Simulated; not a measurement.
# Co2, PBE +U with spin-orbit coupling: a self-consistent calculation at fixed positions

Program: an electronic-structure code (development build), plane waves with its own PAW datasets. The cell is a known structure type with other elements put in, at an estimated volume. It was generated, and needn't be a real material.

## Input

Lengths are in Å, energies in eV and positions fractional. Keys for the starting density, mixing and convergence are left out.

```yaml
crystal:
  lattice:
    - [1.257683, 2.178368, 0.0]
    - [-1.257683, 2.178368, 0.0]
    - [0.0, 0.0, 3.971872]
  atoms:
    - { symbol: Co, position: [0.33333, 0.33334, 0.25], spin: 3, spin_axis: [0.0, 0.0, 1.0] }
    - { symbol: Co, position: [0.66666, 0.66667, 0.75], spin: 3, spin_axis: [0.0, 0.0, 1.0] }
kpoints:
  mp_grid: { grid: [8, 8, 5], shift: [0.0, 0.0, 0.5] }
magnetization:
  noncollinear: true
  spin_orbit: true
scf:
  occupations: { method: cold, width: 0.0529 }
hamiltonian:
  pseudopotentials: { kind: paw_fr }
  xc: pbe
  hubbard:
    sites: [{ species: Co, l: d, u_eff: 5.2 }]
    projectors: all-electron-ortho-atomic
basis:
  ecutwfc: 420
```

## Result

- Free energy: -10247.2414 eV per cell, -5123.6207 eV per atom (its zero depends on the PAW datasets)
- Energy extrapolated to zero smearing: -10247.2416 eV per cell
- Valence electrons: 34
- k-points at the start of the run: 320 (the crystal's symmetry wasn't imposed)
- Spin: spinor wavefunctions
- Total spin moment of the cell: about (0.0, 0.0, 3.8) μB

Electrons near each atom are the smooth valence density's integral over a sphere (radii in Å: Co 1.39). The spheres may overlap, only waves up to 11 Å⁻¹ are summed, and the values aren't ionic charges. The spin moments are the program's own, under a smooth weight round each atom that overlaps its neighbours', so an atom can show some of a neighbour's spin and they needn't add up to the total.

| Atom | Electrons | Spin moment (x, y, z), μB |
|---|---|---|
| Co 1 | 17.11 | 0.00, 0.00, 1.87 |
| Co 2 | 17.11 | 0.00, 0.00, 1.87 |

Eigenvalues of the Hubbard occupation matrices (spin and orbital together):

- Co 1 3d: 0.08 0.08 0.91 0.91 0.92 0.97 0.97 0.97 0.98 0.98
- Co 2 3d: 0.08 0.08 0.91 0.91 0.92 0.97 0.97 0.97 0.98 0.98

Long-wave Fourier components of the smooth valence density, as its integral over the cell times exp(-iG·r), in electrons:

| h k l | d, Å | Re | Im |
|---|---|---|---|
| 0 1 0 | 2.178 | -10.3 | 0.00 |
| 1 0 0 | 2.178 | -10.3 | 0.00 |
| 1 1 0 | 2.178 | -10.3 | 0.00 |
| 0 0 2 | 1.986 | -19.1 | 0.00 |
| 0 1 1 | 1.910 | -15.9 | 0.00 |
| 0 1 -1 | 1.910 | 15.9 | 0.00 |
| 1 0 1 | 1.910 | -15.9 | 0.00 |
| 1 0 -1 | 1.910 | 15.9 | 0.00 |
| 1 1 1 | 1.910 | 15.9 | 0.00 |
| 1 1 -1 | 1.910 | -15.9 | 0.00 |
| 0 1 2 | 1.468 | 6.91 | 0.00 |
| 0 1 -2 | 1.468 | 6.91 | 0.00 |
| 1 0 2 | 1.468 | 6.91 | 0.00 |
| 1 0 -2 | 1.468 | 6.91 | 0.00 |

This state isn't known to be the ground state.
